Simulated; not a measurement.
# Pb3C6Se6, r2SCAN: a self-consistent calculation at fixed positions

Program: an electronic-structure code (development build), plane waves with its own PAW datasets. The cell is a known structure type with other elements put in, at an estimated volume. It was generated, and needn't be a real material.

## Input

Lengths are in Å, energies in eV and positions fractional. Keys for the starting density, mixing and convergence are left out.

```yaml
crystal:
  lattice:
    - [9.161813, 0.0, 0.0]
    - [-4.580902, 7.934362, 0.0]
    - [0.0, 0.0, 4.044701]
  atoms:
    - { symbol: Pb, position: [0.5, 0.5, 0.5] }
    - { symbol: Pb, position: [0.0, 0.5, 0.5] }
    - { symbol: Pb, position: [0.5, 0.0, 0.5] }
    - { symbol: C, position: [0.9108, 0.8216, 0.0] }
    - { symbol: C, position: [0.0892, 0.9108, 0.0] }
    - { symbol: C, position: [0.1784, 0.0892, 0.0] }
    - { symbol: C, position: [0.0892, 0.1784, 0.0] }
    - { symbol: C, position: [0.9108, 0.0892, 0.0] }
    - { symbol: C, position: [0.8216, 0.9108, 0.0] }
    - { symbol: Se, position: [0.79572, 0.59144, 0.0] }
    - { symbol: Se, position: [0.20428, 0.79572, 0.0] }
    - { symbol: Se, position: [0.40856, 0.20428, 0.0] }
    - { symbol: Se, position: [0.20428, 0.40856, 0.0] }
    - { symbol: Se, position: [0.79572, 0.20428, 0.0] }
    - { symbol: Se, position: [0.59144, 0.79572, 0.0] }
kpoints:
  mp_grid: { grid: [3, 3, 5], shift: [0.0, 0.0, 0.0] }
magnetization:
  spin_polarized: false
scf:
  occupations: { method: fermi_dirac }
  lower_state_search: "off"
hamiltonian:
  pseudopotentials: { kind: paw }
  xc: r2scan
basis:
  ecutwfc: 500
```

## Result

- Free energy: -70139.9543 eV per cell, -4675.9970 eV per atom (its zero depends on the PAW datasets)
- Energy extrapolated to zero smearing: -70139.9517 eV per cell
- Valence electrons: 162
- k-points at the start of the run: 9
- Spin: not polarised

Electrons near each atom are the smooth valence density's integral over a sphere (radii in Å: Pb 1.40, C 1.06, Se 1.40). The spheres may overlap, only waves up to 11 Å⁻¹ are summed, and the values aren't ionic charges.

| Atom | Electrons |
|---|---|
| Pb 1 | 11.89 |
| Pb 2 | 11.89 |
| Pb 3 | 11.89 |
| C 4 | 4.59 |
| C 5 | 4.59 |
| C 6 | 4.59 |
| C 7 | 4.59 |
| C 8 | 4.59 |
| C 9 | 4.59 |
| Se 10 | 15.37 |
| Se 11 | 15.37 |
| Se 12 | 15.37 |
| Se 13 | 15.37 |
| Se 14 | 15.37 |
| Se 15 | 15.37 |

Long-wave Fourier components of the smooth valence density, as its integral over the cell times exp(-iG·r), in electrons:

| h k l | d, Å | Re | Im |
|---|---|---|---|
| 0 1 0 | 7.934 | -5.04 | 0.00 |
| 1 0 0 | 7.934 | -5.04 | 0.00 |
| 1 -1 0 | 7.934 | -5.04 | 0.00 |
| 1 1 0 | 4.581 | -19.3 | 0.00 |
| 2 -1 0 | 4.581 | -19.3 | 0.00 |
| 1 -2 0 | 4.581 | -19.3 | 0.00 |
| 0 0 1 | 4.045 | 65.3 | 0.00 |
| 0 2 0 | 3.967 | -2.18 | 0.00 |
| 2 0 0 | 3.967 | -2.18 | 0.00 |
| 2 -2 0 | 3.967 | -2.18 | 0.00 |
| 0 1 1 | 3.603 | 13.6 | 0.00 |
| 0 1 -1 | 3.603 | 13.6 | 0.00 |
| 1 0 1 | 3.603 | 13.6 | 0.00 |
| 1 0 -1 | 3.603 | 13.6 | 0.00 |

This state isn't known to be the ground state.
